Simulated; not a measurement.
# Cs2Se6Tb2Ag2, PBE: a self-consistent calculation at fixed positions

Program: an electronic-structure code (development build), plane waves with its own PAW datasets. The cell is disordered. It was generated, and needn't be a real material.

## Input

Lengths are in Å, energies in eV and positions fractional. Keys for the starting density, mixing and convergence are left out.

```yaml
crystal:
  lattice:
    - [6.707908, 0.367316, -0.599029]
    - [0.519653, 7.799718, -1.285722]
    - [0.195391, -0.911316, 7.46836]
  atoms:
    - { symbol: Cs, position: [0.446911, 0.340156, 0.285208] }
    - { symbol: Cs, position: [0.155841, 0.009367, 0.850911] }
    - { symbol: Se, position: [0.364926, 0.374816, 0.846888] }
    - { symbol: Se, position: [0.526266, 0.900181, 0.250019] }
    - { symbol: Tb, position: [0.092366, 0.804704, 0.23487] }
    - { symbol: Tb, position: [0.696999, 0.728405, 0.863425] }
    - { symbol: Se, position: [0.84779, 0.48327, 0.129502] }
    - { symbol: Se, position: [0.942947, 0.200138, 0.265482] }
    - { symbol: Se, position: [0.433598, 0.769106, 0.513459] }
    - { symbol: Se, position: [0.803502, 0.705576, 0.463239] }
    - { symbol: Ag, position: [0.759176, 0.30026, 0.750764] }
    - { symbol: Ag, position: [0.092636, 0.527171, 0.634669] }
kpoints:
  mp_grid: { grid: [3, 3, 3], shift: [0.0, 0.0, 0.0] }
magnetization:
  spin_polarized: false
scf:
  occupations: { method: fermi_dirac }
  lower_state_search: "off"
hamiltonian:
  pseudopotentials: { kind: paw }
  xc: pbe
basis:
  ecutwfc: 420
```

## Result

- Free energy: -79219.5006 eV per cell, -6601.6250 eV per atom (its zero depends on the PAW datasets)
- Energy extrapolated to zero smearing: -79218.5834 eV per cell
- Valence electrons: 190
- k-points at the start of the run: 14
- Spin: not polarised

Electrons near each atom are the smooth valence density's integral over a sphere (radii in Å: Cs 1.40, Se 1.40, Tb 1.40, Ag 1.40). The spheres may overlap, only waves up to 11 Å⁻¹ are summed, and the values aren't ionic charges.

| Atom | Electrons |
|---|---|
| Cs 1 | 6.71 |
| Cs 2 | 6.70 |
| Se 3 | 14.86 |
| Se 4 | 14.94 |
| Tb 5 | 16.79 |
| Tb 6 | 16.79 |
| Se 7 | 14.88 |
| Se 8 | 14.87 |
| Se 9 | 15.02 |
| Se 10 | 15.02 |
| Ag 11 | 17.88 |
| Ag 12 | 17.90 |

Long-wave Fourier components of the smooth valence density, as its integral over the cell times exp(-iG·r), in electrons:

| h k l | d, Å | Re | Im |
|---|---|---|---|
| 0 1 0 | 7.554 | -27.2 | 24.1 |
| 0 0 1 | 7.224 | -8.17 | -5.10 |
| 1 0 0 | 6.681 | 10.7 | 22.6 |
| 0 1 -1 | 6.120 | -15.1 | 7.11 |
| 1 1 0 | 5.329 | -15.1 | -19.7 |
| 1 0 -1 | 4.989 | -1.30 | 18.6 |
| 1 0 1 | 4.825 | -0.43 | -5.60 |
| 1 1 -1 | 4.822 | 18.9 | 1.62 |
| 1 -1 0 | 4.733 | -12.4 | 0.41 |
| 0 1 1 | 4.629 | 15.4 | -49.2 |
| 1 -1 1 | 4.256 | 12.5 | -5.57 |
| 1 1 1 | 3.900 | -9.79 | -4.91 |
| 0 2 -1 | 3.799 | 10.8 | 10.5 |
| 0 2 0 | 3.777 | -35.6 | 27.8 |

This state isn't known to be the ground state.
